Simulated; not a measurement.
# NaH3, PBEsol: a self-consistent calculation at fixed positions

Program: an electronic-structure code (development build), plane waves with its own PAW datasets. The cell is a known structure type with other elements put in, then strained and with its atoms displaced. It was generated, and needn't be a real material.

## Input

Lengths are in Å, energies in eV and positions fractional. Keys for the starting density, mixing and convergence are left out.

```yaml
crystal:
  lattice:
    - [1.142195, -3.140129, 0.043501]
    - [-0.012776, 1.812936, -2.806694]
    - [3.691479, 3.12505, -0.030935]
  atoms:
    - { symbol: Na, position: [0.022154, 0.979511, 0.998545] }
    - { symbol: H, position: [0.49672, 0.499527, 0.5048] }
    - { symbol: H, position: [0.450969, 0.621763, 0.224185] }
    - { symbol: H, position: [0.579429, 0.395814, 0.763688] }
kpoints:
  mp_grid: { grid: [6, 6, 4], shift: [0.0, 0.0, 0.0] }
magnetization:
  spin_polarized: false
scf:
  occupations: { method: methfessel_paxton, width: 0.0184 }
  lower_state_search: "off"
hamiltonian:
  pseudopotentials: { kind: paw }
  xc: pbesol
basis:
  ecutwfc: 420
```

## Result

- Free energy: -1522.2146 eV per cell, -380.5537 eV per atom (its zero depends on the PAW datasets)
- Energy extrapolated to zero smearing: -1522.2146 eV per cell
- Valence electrons: 12
- k-points at the start of the run: 76
- Spin: not polarised

Electrons near each atom are the smooth valence density's integral over a sphere (radii in Å: Na 1.40, H 0.66). The spheres may overlap, only waves up to 11 Å⁻¹ are summed, and the values aren't ionic charges.

| Atom | Electrons |
|---|---|
| Na 1 | 8.39 |
| H 2 | 0.54 |
| H 3 | 0.64 |
| H 4 | 0.65 |

Long-wave Fourier components of the smooth valence density, as its integral over the cell times exp(-iG·r), in electrons:

| h k l | d, Å | Re | Im |
|---|---|---|---|
| 0 0 1 | 4.431 | 7.05 | 0.07 |
| 1 -1 -1 | 2.847 | 4.48 | -1.70 |
| 1 0 0 | 2.791 | 4.53 | -0.79 |
| 0 1 0 | 2.783 | 4.77 | 0.90 |
| 1 -1 0 | 2.671 | 7.23 | -1.68 |
| 0 1 1 | 2.625 | 7.47 | 0.85 |
| 1 0 -1 | 2.613 | 7.07 | -0.96 |
| 0 0 2 | 2.216 | 5.05 | -0.03 |
| 1 -1 -2 | 2.190 | 5.17 | -1.49 |
| 1 0 1 | 2.171 | 5.48 | -0.72 |
| 0 1 -1 | 2.157 | 5.22 | 0.77 |
| 1 -1 1 | 1.965 | 5.61 | -1.31 |
| 0 1 2 | 1.950 | 5.64 | 0.82 |
| 1 0 -2 | 1.937 | 5.67 | -1.00 |

This state isn't known to be the ground state.
